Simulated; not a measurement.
# FeKTe3, PBE: a self-consistent calculation at fixed positions

Program: an electronic-structure code (development build), plane waves with its own PAW datasets. The cell is a known structure type with other elements put in, then strained and with its atoms displaced. It was generated, and needn't be a real material.

## Input

Lengths are in Å, energies in eV and positions fractional. Keys for the starting density, mixing and convergence are left out.

```yaml
crystal:
  lattice:
    - [5.159237, 0.017724, -0.110162]
    - [0.017724, 5.051123, 0.040023]
    - [-0.110162, 0.040023, 5.03873]
  atoms:
    - { symbol: Fe, position: [0.008797, 0.992231, 0.974844] }
    - { symbol: K, position: [0.508776, 0.496247, 0.49536] }
    - { symbol: Te, position: [0.503836, 0.000393, 0.996289] }
    - { symbol: Te, position: [0.995635, 0.50619, 0.981733] }
    - { symbol: Te, position: [0.015506, 0.984702, 0.484328] }
kpoints:
  mp_grid: { grid: [4, 4, 4], shift: [0.5, 0.0, 0.5] }
magnetization:
  spin_polarized: false
scf:
  occupations: { method: fermi_dirac }
  lower_state_search: "off"
hamiltonian:
  pseudopotentials: { kind: paw }
  xc: pbe
basis:
  ecutwfc: 420
```

## Result

- Free energy: -26957.9343 eV per cell, -5391.5869 eV per atom (its zero depends on the PAW datasets)
- Energy extrapolated to zero smearing: -26957.8005 eV per cell
- Valence electrons: 73
- k-points at the start of the run: 32
- Spin: not polarised

Electrons near each atom are the smooth valence density's integral over a sphere (radii in Å: Fe 1.40, K 1.40, Te 1.40). The spheres may overlap, only waves up to 11 Å⁻¹ are summed, and the values aren't ionic charges.

| Atom | Electrons |
|---|---|
| Fe 1 | 15.99 |
| K 2 | 7.87 |
| Te 3 | 14.11 |
| Te 4 | 14.15 |
| Te 5 | 14.13 |

Long-wave Fourier components of the smooth valence density, as its integral over the cell times exp(-iG·r), in electrons:

| h k l | d, Å | Re | Im |
|---|---|---|---|
| 1 0 0 | 5.155 | 20.0 | -0.98 |
| 0 1 0 | 5.051 | 19.9 | 2.23 |
| 0 0 1 | 5.035 | 19.8 | 2.51 |
| 1 0 -1 | 3.683 | 7.47 | -1.50 |
| 1 1 0 | 3.621 | 7.53 | 0.14 |
| 0 1 1 | 3.595 | 7.49 | 0.22 |
| 1 -1 0 | 3.594 | 7.24 | -4.33 |
| 0 1 -1 | 3.537 | 7.53 | 0.00 |
| 1 0 1 | 3.526 | 7.29 | 2.65 |
| 1 -1 -1 | 2.985 | -21.5 | 1.08 |
| 1 1 -1 | 2.966 | -21.4 | 0.98 |
| 1 1 1 | 2.914 | -21.0 | -0.05 |
| 1 -1 1 | 2.869 | -20.4 | 0.05 |
| 2 0 0 | 2.578 | 38.7 | -3.15 |

This state isn't known to be the ground state.
